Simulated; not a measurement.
# Pd2SbCl3, PBE with spin-orbit coupling: a self-consistent calculation at fixed positions

Program: an electronic-structure code (development build), plane waves with its own PAW datasets. The cell is a crystal's, with a point defect. It was generated, and needn't be a real material.

## Input

Lengths are in Å, energies in eV and positions fractional. Keys for the starting density, mixing and convergence are left out.

```yaml
crystal:
  lattice:
    - [3.84366, -0.031065, -0.066067]
    - [-0.027233, 3.371878, -0.011933]
    - [-0.190744, -0.039302, 11.347149]
  atoms:
    - { symbol: Pd, position: [0.992551, 0.511478, 0.004447], spin: 1, spin_axis: [-0.01681, -0.00346, 0.99985] }
    - { symbol: Pd, position: [0.445646, 0.976, 0.499361], spin: 1, spin_axis: [-0.01681, -0.00346, 0.99985] }
    - { symbol: Sb, position: [0.172911, 0.023482, 0.142438] }
    - { symbol: Cl, position: [0.318826, 0.47517, 0.627538] }
    - { symbol: Cl, position: [0.692491, 0.512594, 0.373081] }
    - { symbol: Cl, position: [0.845843, 0.959464, 0.864036] }
kpoints:
  mp_grid: { grid: [5, 5, 2], shift: [0.0, 0.5, 0.0] }
magnetization:
  noncollinear: true
  spin_orbit: true
scf:
  occupations: { method: methfessel_paxton, width: 0.0191 }
hamiltonian:
  pseudopotentials: { kind: paw_fr }
  xc: pbe
basis:
  ecutwfc: 420
```

## Result

- Free energy: -23676.1909 eV per cell, -3946.0318 eV per atom (its zero depends on the PAW datasets)
- Energy extrapolated to zero smearing: -23676.1909 eV per cell
- Valence electrons: 72
- k-points at the start of the run: 50
- Spin: spinor wavefunctions, with every site's spin moment under 0.01 μB

Electrons near each atom are the smooth valence density's integral over a sphere (radii in Å: Pd 1.40, Sb 1.40, Cl 1.28). The spheres may overlap, only waves up to 11 Å⁻¹ are summed, and the values aren't ionic charges.

| Atom | Electrons |
|---|---|
| Pd 1 | 17.60 |
| Pd 2 | 17.30 |
| Sb 3 | 13.21 |
| Cl 4 | 6.25 |
| Cl 5 | 6.20 |
| Cl 6 | 6.28 |

Long-wave Fourier components of the smooth valence density, as its integral over the cell times exp(-iG·r), in electrons:

| h k l | d, Å | Re | Im |
|---|---|---|---|
| 0 0 1 | 11.342 | 4.05 | -6.61 |
| 0 0 2 | 5.671 | 27.5 | -7.24 |
| 1 0 0 | 3.842 | 4.85 | -9.30 |
| 0 0 3 | 3.781 | -6.56 | -3.56 |
| 1 0 -1 | 3.677 | 36.8 | 3.97 |
| 1 0 1 | 3.602 | 28.1 | -0.78 |
| 0 1 0 | 3.372 | 5.27 | 2.14 |
| 0 1 -1 | 3.238 | -9.73 | 3.04 |
| 1 0 -2 | 3.232 | 17.8 | 0.65 |
| 0 1 1 | 3.225 | -11.9 | -4.96 |
| 1 0 2 | 3.131 | -17.8 | -4.82 |
| 0 1 -2 | 2.908 | 0.66 | 6.93 |
| 0 1 2 | 2.889 | -4.94 | -1.54 |
| 0 0 4 | 2.836 | 4.99 | 1.43 |

This state isn't known to be the ground state.
